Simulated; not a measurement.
# Ir2B2Tb, PBE: a self-consistent calculation at fixed positions

Program: an electronic-structure code (development build), plane waves with its own PAW datasets. The cell is a known structure type with other elements put in, at an estimated volume. It was generated, and needn't be a real material.

## Input

Lengths are in Å, energies in eV and positions fractional. Keys for the starting density, mixing and convergence are left out.

```yaml
crystal:
  lattice:
    - [0.0, 3.673261, 0.0]
    - [3.673261, 0.0, 0.0]
    - [1.836631, 1.836631, -4.527613]
  atoms:
    - { symbol: Ir, position: [0.75, 0.25, 0.5] }
    - { symbol: Ir, position: [0.25, 0.75, 0.5] }
    - { symbol: B, position: [0.375, 0.375, 0.25] }
    - { symbol: B, position: [0.625, 0.625, 0.75] }
    - { symbol: Tb, position: [0.0, 0.0, 0.0] }
kpoints:
  mp_grid: { grid: [5, 5, 4], shift: [0.5, 0.5, 0.5] }
magnetization:
  spin_polarized: false
scf:
  occupations: { method: fermi_dirac }
  lower_state_search: "off"
hamiltonian:
  pseudopotentials: { kind: paw }
  xc: pbe
basis:
  ecutwfc: 420
```

## Result

- Free energy: -34123.5704 eV per cell, -6824.7141 eV per atom (its zero depends on the PAW datasets)
- Energy extrapolated to zero smearing: -34123.1825 eV per cell
- Valence electrons: 59
- k-points at the start of the run: 30
- Spin: not polarised

Electrons near each atom are the smooth valence density's integral over a sphere (radii in Å: Ir 1.40, B 1.15, Tb 1.40). The spheres may overlap, only waves up to 11 Å⁻¹ are summed, and the values aren't ionic charges.

| Atom | Electrons |
|---|---|
| Ir 1 | 16.72 |
| Ir 2 | 16.72 |
| B 3 | 3.17 |
| B 4 | 3.17 |
| Tb 5 | 17.17 |

Long-wave Fourier components of the smooth valence density, as its integral over the cell times exp(-iG·r), in electrons:

| h k l | d, Å | Re | Im |
|---|---|---|---|
| 0 0 1 | 4.528 | -11.6 | 0.00 |
| 0 1 0 | 3.404 | 10.5 | 0.00 |
| 0 1 1 | 3.404 | 10.5 | 0.00 |
| 1 0 0 | 3.404 | 10.5 | 0.00 |
| 1 0 1 | 3.404 | 10.5 | 0.00 |
| 1 1 1 | 2.597 | -4.54 | 0.00 |
| 1 -1 0 | 2.597 | -4.54 | 0.00 |
| 0 1 -1 | 2.332 | 10.4 | 0.00 |
| 1 0 -1 | 2.332 | 10.4 | 0.00 |
| 0 1 2 | 2.332 | 10.4 | 0.00 |
| 1 0 2 | 2.332 | 10.4 | 0.00 |
| 0 0 2 | 2.264 | 21.2 | 0.00 |
| 1 1 0 | 2.253 | 22.7 | 0.00 |
| 1 1 2 | 2.253 | 22.7 | 0.00 |

This state isn't known to be the ground state.
